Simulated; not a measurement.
# W2Cu2O8, r2SCAN: a self-consistent calculation at fixed positions

Program: an electronic-structure code (development build), plane waves with its own PAW datasets. The cell is disordered. It was generated, and needn't be a real material.

## Input

Lengths are in Å, energies in eV and positions fractional. Keys for the starting density, mixing and convergence are left out.

```yaml
crystal:
  lattice:
    - [4.934336, 0.674451, -0.590344]
    - [-0.694822, 5.361258, 0.278421]
    - [1.144588, 0.526392, 4.846676]
  atoms:
    - { symbol: W, position: [0.710276, 0.754418, 0.565502] }
    - { symbol: W, position: [0.997763, 0.576575, 0.055334] }
    - { symbol: Cu, position: [0.758381, 0.233481, 0.733331] }
    - { symbol: Cu, position: [0.48647, 0.369939, 0.31218] }
    - { symbol: O, position: [0.135462, 0.895988, 0.309242] }
    - { symbol: O, position: [0.226794, 0.746431, 0.619123] }
    - { symbol: O, position: [0.379544, 0.441061, 0.773259] }
    - { symbol: O, position: [0.802271, 0.114005, 0.164154] }
    - { symbol: O, position: [0.045015, 0.203749, 0.363814] }
    - { symbol: O, position: [0.470908, 0.992263, 0.185588] }
    - { symbol: O, position: [0.092802, 0.475314, 0.518125] }
    - { symbol: O, position: [0.485344, 0.716985, 0.025281] }
kpoints:
  mp_grid: { grid: [4, 4, 4], shift: [0.5, 0.0, 0.5] }
magnetization:
  spin_polarized: false
scf:
  occupations: { method: fermi_dirac }
  lower_state_search: "off"
hamiltonian:
  pseudopotentials: { kind: paw }
  xc: r2scan
basis:
  ecutwfc: 500
```

## Result

- Free energy: -38572.0511 eV per cell, -3214.3376 eV per atom (its zero depends on the PAW datasets)
- Energy extrapolated to zero smearing: -38571.9294 eV per cell
- Valence electrons: 114
- k-points at the start of the run: 32
- Spin: not polarised

Electrons near each atom are the smooth valence density's integral over a sphere (radii in Å: W 1.40, Cu 1.40, O 0.95). The spheres may overlap, only waves up to 11 Å⁻¹ are summed, and the values aren't ionic charges.

| Atom | Electrons |
|---|---|
| W 1 | 11.84 |
| W 2 | 11.80 |
| Cu 3 | 18.39 |
| Cu 4 | 18.39 |
| O 5 | 5.47 |
| O 6 | 5.47 |
| O 7 | 5.48 |
| O 8 | 5.48 |
| O 9 | 5.50 |
| O 10 | 5.42 |
| O 11 | 5.52 |
| O 12 | 5.43 |

Long-wave Fourier components of the smooth valence density, as its integral over the cell times exp(-iG·r), in electrons:

| h k l | d, Å | Re | Im |
|---|---|---|---|
| 0 1 0 | 5.370 | -15.8 | -10.9 |
| 1 0 0 | 4.975 | -6.98 | 12.3 |
| 0 0 1 | 4.929 | -11.7 | -7.82 |
| 0 1 1 | 3.882 | -0.18 | 1.11 |
| 1 0 1 | 3.745 | -13.7 | 6.73 |
| 1 -1 0 | 3.677 | -9.84 | 2.32 |
| 1 1 0 | 3.623 | 17.2 | 13.1 |
| 0 1 -1 | 3.424 | 2.31 | 6.46 |
| 1 0 -1 | 3.300 | 14.6 | -5.42 |
| 1 1 1 | 3.201 | -0.37 | 4.64 |
| 1 -1 1 | 2.958 | -23.8 | -13.8 |
| 1 -1 -1 | 2.937 | 1.01 | 16.8 |
| 1 1 -1 | 2.701 | -6.53 | -7.90 |
| 0 2 0 | 2.685 | -15.7 | 6.10 |

This state isn't known to be the ground state.
